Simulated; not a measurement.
# Bi2O4BrSm, r2SCAN: a self-consistent calculation at fixed positions

Program: an electronic-structure code (development build), plane waves with its own PAW datasets. The cell is a known structure type with other elements put in, then strained and with its atoms displaced. It was generated, and needn't be a real material.

## Input

Lengths are in Å, energies in eV and positions fractional. Keys for the starting density, mixing and convergence are left out.

```yaml
crystal:
  lattice:
    - [3.993864, -0.007919, 0.058371]
    - [-0.007919, 3.852634, -0.10659]
    - [0.138254, -0.25246, 9.473843]
  atoms:
    - { symbol: Bi, position: [0.539255, 0.482874, 0.736322] }
    - { symbol: Bi, position: [0.483084, 0.476938, 0.275567] }
    - { symbol: O, position: [0.481071, 0.01885, 0.842091] }
    - { symbol: O, position: [0.009232, 0.428677, 0.853704] }
    - { symbol: O, position: [0.539536, 0.985711, 0.150182] }
    - { symbol: O, position: [0.980928, 0.505217, 0.119592] }
    - { symbol: Br, position: [0.010958, 0.032123, 0.511453] }
    - { symbol: Sm, position: [0.000326, 0.000222, 0.001983] }
kpoints:
  mp_grid: { grid: [5, 5, 2], shift: [0.0, 0.0, 0.5] }
magnetization:
  spin_polarized: false
scf:
  occupations: { method: fermi_dirac }
  lower_state_search: standard
hamiltonian:
  pseudopotentials: { kind: paw }
  xc: r2scan
basis:
  ecutwfc: 500
```

## Result

- Free energy: -38147.0455 eV per cell, -4768.3807 eV per atom (its zero depends on the PAW datasets)
- Energy extrapolated to zero smearing: -38146.9099 eV per cell
- Valence electrons: 77
- k-points at the start of the run: 25
- Spin: not polarised

Electrons near each atom are the smooth valence density's integral over a sphere (radii in Å: Bi 1.40, O 0.95, Br 1.40, Sm 1.40). The spheres may overlap, only waves up to 11 Å⁻¹ are summed, and the values aren't ionic charges.

| Atom | Electrons |
|---|---|
| Bi 1 | 12.74 |
| Bi 2 | 12.55 |
| O 3 | 5.74 |
| O 4 | 5.71 |
| O 5 | 5.69 |
| O 6 | 5.69 |
| Br 7 | 6.08 |
| Sm 8 | 13.82 |

Long-wave Fourier components of the smooth valence density, as its integral over the cell times exp(-iG·r), in electrons:

| h k l | d, Å | Re | Im |
|---|---|---|---|
| 0 0 1 | 9.460 | 19.5 | 1.28 |
| 0 0 2 | 4.730 | -9.39 | 0.18 |
| 1 0 0 | 3.993 | -4.14 | 2.02 |
| 0 1 0 | 3.848 | -4.06 | -5.46 |
| 1 0 1 | 3.717 | 8.82 | 1.50 |
| 1 0 -1 | 3.641 | 10.9 | 0.26 |
| 0 1 -1 | 3.634 | 5.57 | -0.15 |
| 0 1 1 | 3.499 | 10.3 | -0.29 |
| 0 0 3 | 3.153 | -4.47 | -2.92 |
| 1 0 2 | 3.096 | 32.6 | -3.25 |
| 0 1 -2 | 3.068 | 21.5 | 3.21 |
| 1 0 -2 | 3.008 | 25.8 | 0.48 |
| 0 1 2 | 2.909 | 26.1 | 0.66 |
| 1 -1 0 | 2.775 | 8.06 | -0.57 |

This state isn't known to be the ground state.
